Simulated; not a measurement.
# Al2H6, PBE: a self-consistent calculation at fixed positions

Program: an electronic-structure code (development build), plane waves with its own PAW datasets. The cell is strained, with displaced atoms. It was generated, and needn't be a real material.

## Input

Lengths are in Å, energies in eV and positions fractional. Keys for the starting density, mixing and convergence are left out.

```yaml
crystal:
  lattice:
    - [2.219037, 3.838273, 0.000538]
    - [-2.23876, 3.849661, -0.009459]
    - [0.015415, -2.5672, 3.94129]
  atoms:
    - { symbol: Al, position: [0.971303, 0.966685, 0.961351] }
    - { symbol: Al, position: [0.516385, 0.450225, 0.538128] }
    - { symbol: H, position: [0.834851, 0.651122, 0.750612] }
    - { symbol: H, position: [0.268391, 0.898373, 0.801583] }
    - { symbol: H, position: [0.602142, 0.240969, 0.758594] }
    - { symbol: H, position: [0.147767, 0.355068, 0.225492] }
    - { symbol: H, position: [0.77062, 0.076236, 0.21261] }
    - { symbol: H, position: [0.348843, 0.735128, 0.232243] }
kpoints:
  mp_grid: { grid: [5, 5, 5], shift: [0.5, 0.5, 0.5] }
magnetization:
  spin_polarized: false
scf:
  occupations: { method: fermi_dirac }
  lower_state_search: "off"
hamiltonian:
  pseudopotentials: { kind: paw }
  xc: pbe
basis:
  ecutwfc: 420
```

## Result

- Free energy: -1169.0770 eV per cell, -146.1346 eV per atom (its zero depends on the PAW datasets)
- Energy extrapolated to zero smearing: -1169.0770 eV per cell
- Valence electrons: 12
- k-points at the start of the run: 63
- Spin: not polarised

Electrons near each atom are the smooth valence density's integral over a sphere (radii in Å: Al 1.40, H 0.66). The spheres may overlap, only waves up to 11 Å⁻¹ are summed, and the values aren't ionic charges.

| Atom | Electrons |
|---|---|
| Al 1 | 2.78 |
| Al 2 | 2.38 |
| H 3 | 0.80 |
| H 4 | 0.72 |
| H 5 | 0.81 |
| H 6 | 0.71 |
| H 7 | 0.75 |
| H 8 | 0.69 |

Long-wave Fourier components of the smooth valence density, as its integral over the cell times exp(-iG·r), in electrons:

| h k l | d, Å | Re | Im |
|---|---|---|---|
| 0 0 1 | 3.938 | 0.79 | 0.36 |
| 0 1 0 | 3.668 | 0.44 | 0.11 |
| 1 0 0 | 3.662 | -0.19 | 0.04 |
| 1 1 -1 | 3.658 | 0.02 | 0.05 |
| 0 1 -1 | 3.242 | 1.92 | 0.29 |
| 1 0 -1 | 3.220 | 2.09 | 0.27 |
| 1 1 0 | 3.219 | 1.55 | 0.54 |
| 1 0 1 | 2.346 | -0.73 | -0.46 |
| 1 1 -2 | 2.345 | -0.64 | -0.25 |
| 0 1 1 | 2.341 | -0.12 | 0.09 |
| 1 -1 0 | 2.229 | -1.01 | 0.01 |
| 1 2 -1 | 2.227 | -1.81 | -0.18 |
| 2 1 -1 | 2.217 | -2.04 | 0.17 |
| 0 1 -2 | 2.021 | 0.13 | -0.05 |

This state isn't known to be the ground state.
